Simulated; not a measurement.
# Li3H3Zr2Ga4, a composed functional: a self-consistent calculation at fixed positions

Program: an electronic-structure code (development build), plane waves with its own PAW datasets. The cell is a stack of two films. It was generated, and needn't be a real material.

## Input

Lengths are in Å, energies in eV and positions fractional. Keys for the starting density, mixing and convergence are left out.

```yaml
crystal:
  lattice:
    - [3.454314, 0.007104, 0.001974]
    - [1.721004, -3.014647, 0.066344]
    - [0.009821, -0.37539, 16.776892]
  atoms:
    - { symbol: Li, position: [0.240141, 0.271146, 0.081826] }
    - { symbol: Li, position: [0.639005, 0.410826, 0.182528] }
    - { symbol: Li, position: [0.966844, 0.80595, 0.279875] }
    - { symbol: H, position: [0.56081, 0.587605, 0.028122] }
    - { symbol: H, position: [0.947259, 0.843887, 0.119754] }
    - { symbol: H, position: [0.320015, 0.197268, 0.240845] }
    - { symbol: Zr, position: [0.271503, 0.965715, 0.398892] }
    - { symbol: Zr, position: [0.240437, 0.076302, 0.736861] }
    - { symbol: Ga, position: [0.531016, 0.423707, 0.569994] }
    - { symbol: Ga, position: [0.62066, 0.417248, 0.920453] }
    - { symbol: Ga, position: [0.974931, 0.717143, 0.586078] }
    - { symbol: Ga, position: [0.976598, 0.613283, 0.909787] }
kpoints:
  mp_grid: { grid: [6, 6, 1], shift: [0.0, 0.5, 0.5] }
magnetization:
  spin_polarized: false
scf:
  occupations: { method: fermi_dirac }
  lower_state_search: "off"
hamiltonian:
  pseudopotentials: { kind: paw }
  xc: { exchange: { b88: 0.56, pbe: 0.44 }, correlation: lyp }
basis:
  ecutwfc: 420
```

## Result

- Free energy: -24181.7967 eV per cell, -2015.1497 eV per atom (its zero depends on the PAW datasets)
- Energy extrapolated to zero smearing: -24181.6998 eV per cell
- Valence electrons: 88
- k-points at the start of the run: 18
- Spin: not polarised

Electrons near each atom are the smooth valence density's integral over a sphere (radii in Å: Li 1.40, H 0.66, Zr 1.40, Ga 1.40). The spheres may overlap, only waves up to 11 Å⁻¹ are summed, and the values aren't ionic charges.

| Atom | Electrons |
|---|---|
| Li 1 | 2.66 |
| Li 2 | 2.68 |
| Li 3 | 2.89 |
| H 4 | 0.64 |
| H 5 | 0.64 |
| H 6 | 0.64 |
| Zr 7 | 9.87 |
| Zr 8 | 9.82 |
| Ga 9 | 13.79 |
| Ga 10 | 14.04 |
| Ga 11 | 13.82 |
| Ga 12 | 14.00 |

Long-wave Fourier components of the smooth valence density, as its integral over the cell times exp(-iG·r), in electrons:

| h k l | d, Å | Re | Im |
|---|---|---|---|
| 0 0 1 | 16.765 | -5.92 | 21.0 |
| 0 0 2 | 8.382 | 15.1 | 4.93 |
| 0 0 3 | 5.588 | 1.71 | 27.5 |
| 0 0 4 | 4.191 | -17.4 | 3.81 |
| 0 0 5 | 3.353 | -0.05 | 25.1 |
| 0 1 0 | 3.016 | -15.3 | 4.05 |
| 1 0 0 | 3.003 | 2.54 | -0.89 |
| 1 1 0 | 2.992 | 4.85 | 4.53 |
| 0 1 1 | 2.991 | -10.8 | -14.7 |
| 1 0 -1 | 2.967 | 4.37 | 5.69 |
| 1 1 1 | 2.957 | -7.72 | -3.77 |
| 0 1 -1 | 2.946 | -9.17 | 4.57 |
| 1 0 1 | 2.945 | -0.63 | 10.6 |
| 1 1 -1 | 2.934 | -1.10 | -2.05 |

This state isn't known to be the ground state.
